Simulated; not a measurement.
# TaGaO3, r2SCAN: a self-consistent calculation at fixed positions

Program: an electronic-structure code (development build), plane waves with its own PAW datasets. The cell is a known structure type with other elements put in, then strained and with its atoms displaced. It was generated, and needn't be a real material.

## Input

Lengths are in Å, energies in eV and positions fractional. Keys for the starting density, mixing and convergence are left out.

```yaml
crystal:
  lattice:
    - [3.90871, -0.01012, 0.020577]
    - [-0.01012, 3.90063, 0.020302]
    - [0.020577, 0.020302, 3.854536]
  atoms:
    - { symbol: Ta, position: [0.458761, 0.490669, 0.483563] }
    - { symbol: Ga, position: [0.011711, 0.026428, 0.977917] }
    - { symbol: O, position: [0.527796, 0.487264, 0.021822] }
    - { symbol: O, position: [0.998466, 0.479885, 0.478628] }
    - { symbol: O, position: [0.49833, 0.99488, 0.526381] }
kpoints:
  mp_grid: { grid: [5, 5, 5], shift: [0.5, 0.0, 0.0] }
magnetization:
  spin_polarized: false
scf:
  occupations: { method: fermi_dirac }
  lower_state_search: "off"
hamiltonian:
  pseudopotentials: { kind: paw }
  xc: r2scan
basis:
  ecutwfc: 500
```

## Result

- Free energy: -15443.3384 eV per cell, -3088.6677 eV per atom (its zero depends on the PAW datasets)
- Energy extrapolated to zero smearing: -15443.3384 eV per cell
- Valence electrons: 44
- k-points at the start of the run: 63
- Spin: not polarised

Electrons near each atom are the smooth valence density's integral over a sphere (radii in Å: Ta 1.40, Ga 1.40, O 0.95). The spheres may overlap, only waves up to 11 Å⁻¹ are summed, and the values aren't ionic charges.

| Atom | Electrons |
|---|---|
| Ta 1 | 12.43 |
| Ga 2 | 11.70 |
| O 3 | 5.89 |
| O 4 | 5.89 |
| O 5 | 5.84 |

Long-wave Fourier components of the smooth valence density, as its integral over the cell times exp(-iG·r), in electrons:

| h k l | d, Å | Re | Im |
|---|---|---|---|
| 1 0 0 | 3.909 | -2.78 | -2.00 |
| 0 1 0 | 3.900 | -3.14 | -3.03 |
| 0 0 1 | 3.854 | -3.03 | -0.02 |
| 1 -1 0 | 2.768 | 9.98 | 1.47 |
| 1 0 1 | 2.759 | 10.0 | 2.71 |
| 0 1 1 | 2.756 | 10.0 | 2.67 |
| 1 1 0 | 2.754 | 9.67 | -1.34 |
| 1 0 -1 | 2.730 | 9.82 | 0.52 |
| 0 1 -1 | 2.727 | 9.90 | -4.60 |
| 1 1 1 | 2.256 | 14.1 | -2.92 |
| 1 -1 1 | 2.248 | 13.6 | -1.60 |
| 1 -1 -1 | 2.248 | 13.8 | -1.57 |
| 1 1 -1 | 2.225 | 13.3 | -2.80 |
| 2 0 0 | 1.954 | 18.5 | -0.30 |

This state isn't known to be the ground state.
